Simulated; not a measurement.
# P12N20, r2SCAN: a self-consistent calculation at fixed positions

Program: an electronic-structure code (development build), plane waves with its own PAW datasets. The cell is a slab in vacuum. It was generated, and needn't be a real material.

## Input

Lengths are in Å, energies in eV and positions fractional. Keys for the starting density, mixing and convergence are left out.

```yaml
crystal:
  lattice:
    - [4.952949, 0.0, 0.0]
    - [1.561576, 8.885616, 0.0]
    - [0.0, 0.0, 25.7934476]
  atoms:
    - { symbol: P, position: [0.733873, 0.905439, 0.45015499] }
    - { symbol: P, position: [0.109648, 0.787214, 0.63036892] }
    - { symbol: P, position: [0.589509, 0.4793, 0.35747368] }
    - { symbol: P, position: [0.94613, 0.353082, 0.53516439] }
    - { symbol: P, position: [0.026029, 0.663883, 0.36428841] }
    - { symbol: P, position: [0.350737, 0.533834, 0.54174731] }
    - { symbol: P, position: [0.461805, 0.148281, 0.38275282] }
    - { symbol: P, position: [0.830404, 0.024378, 0.56033708] }
    - { symbol: P, position: [0.313988, 0.713223, 0.44111047] }
    - { symbol: P, position: [0.658757, 0.594966, 0.62161432] }
    - { symbol: P, position: [0.867206, 0.229773, 0.42501031] }
    - { symbol: P, position: [0.236831, 0.1064, 0.60398819] }
    - { symbol: "N", position: [0.359948, 0.609707, 0.49446789] }
    - { symbol: "N", position: [0.716282, 0.483582, 0.67045894] }
    - { symbol: "N", position: [0.190477, 0.180847, 0.40351425] }
    - { symbol: "N", position: [0.526922, 0.055774, 0.58251594] }
    - { symbol: "N", position: [0.873929, 0.51987, 0.35914602] }
    - { symbol: "N", position: [0.231393, 0.391107, 0.54111983] }
    - { symbol: "N", position: [0.498015, 0.043778, 0.32954106] }
    - { symbol: "N", position: [0.85361, 0.921068, 0.5099973] }
    - { symbol: "N", position: [0.479009, 0.849508, 0.43609694] }
    - { symbol: "N", position: [0.820995, 0.73418, 0.61454468] }
    - { symbol: "N", position: [0.799964, 0.321229, 0.48168371] }
    - { symbol: "N", position: [0.150839, 0.19793, 0.6620454] }
    - { symbol: "N", position: [0.011925, 0.802729, 0.42187781] }
    - { symbol: "N", position: [0.340003, 0.66294, 0.59953351] }
    - { symbol: "N", position: [0.627135, 0.30897, 0.3831541] }
    - { symbol: "N", position: [0.979202, 0.19576, 0.56559642] }
    - { symbol: "N", position: [0.341969, 0.614646, 0.38239846] }
    - { symbol: "N", position: [0.726936, 0.484688, 0.56516152] }
    - { symbol: "N", position: [0.690302, 0.084155, 0.42330925] }
    - { symbol: "N", position: [0.069436, 0.955256, 0.602444] }
kpoints:
  mp_grid: { grid: [4, 2, 1], shift: [0.5, 0.5, 0.0] }
magnetization:
  spin_polarized: false
scf:
  occupations: { method: fermi_dirac }
  lower_state_search: "off"
hamiltonian:
  pseudopotentials: { kind: paw }
  xc: r2scan
efield:
  axis: 3
  dipole_correction: true
basis:
  ecutwfc: 500
```

## Result

- Free energy: -16796.0558 eV per cell, -524.8767 eV per atom (its zero depends on the PAW datasets)
- Energy extrapolated to zero smearing: -16795.7571 eV per cell
- Valence electrons: 160
- k-points at the start of the run: 4
- Spin: not polarised

Electrons near each atom are the smooth valence density's integral over a sphere (radii in Å: P 1.39, N 1.02). The spheres may overlap, only waves up to 11 Å⁻¹ are summed, and the values aren't ionic charges.

| Atom | Electrons |
|---|---|
| P 1 | 7.62 |
| P 2 | 6.54 |
| P 3 | 6.87 |
| P 4 | 8.20 |
| P 5 | 6.22 |
| P 6 | 7.78 |
| P 7 | 8.31 |
| P 8 | 7.42 |
| P 9 | 7.34 |
| P 10 | 7.34 |
| P 11 | 7.03 |
| P 12 | 7.37 |
| N 13 | 5.57 |
| N 14 | 4.69 |
| N 15 | 5.49 |
| N 16 | 5.45 |
| N 17 | 5.40 |
| N 18 | 5.61 |
| N 19 | 4.66 |
| N 20 | 5.30 |
| N 21 | 5.55 |
| N 22 | 5.26 |
| N 23 | 5.26 |
| N 24 | 4.52 |
| N 25 | 5.33 |
| N 26 | 5.34 |
| N 27 | 5.44 |
| N 28 | 5.44 |
| N 29 | 5.47 |
| N 30 | 5.27 |
| N 31 | 5.56 |
| N 32 | 5.53 |

Long-wave Fourier components of the smooth valence density, as its integral over the cell times exp(-iG·r), in electrons:

| h k l | d, Å | Re | Im |
|---|---|---|---|
| 0 0 1 | 25.793 | -129 | -1.45 |
| 0 0 2 | 12.897 | 55.8 | 1.30 |
| 0 1 0 | 8.886 | -2.95 | -1.22 |
| 0 0 3 | 8.598 | 12.3 | 1.11 |
| 0 1 1 | 8.401 | -1.47 | -0.06 |
| 0 1 -1 | 8.401 | 3.18 | 1.33 |
| 0 1 2 | 7.317 | 6.15 | 0.39 |
| 0 1 -2 | 7.317 | -0.04 | -0.60 |
| 0 0 4 | 6.448 | -42.7 | -4.96 |
| 0 1 3 | 6.179 | -4.52 | 0.01 |
| 0 1 -3 | 6.179 | -3.23 | 2.87 |
| 0 1 4 | 5.219 | -6.90 | 2.26 |
| 0 1 -4 | 5.219 | 4.42 | -10.4 |
| 0 0 5 | 5.159 | 36.1 | 8.18 |

This state isn't known to be the ground state.
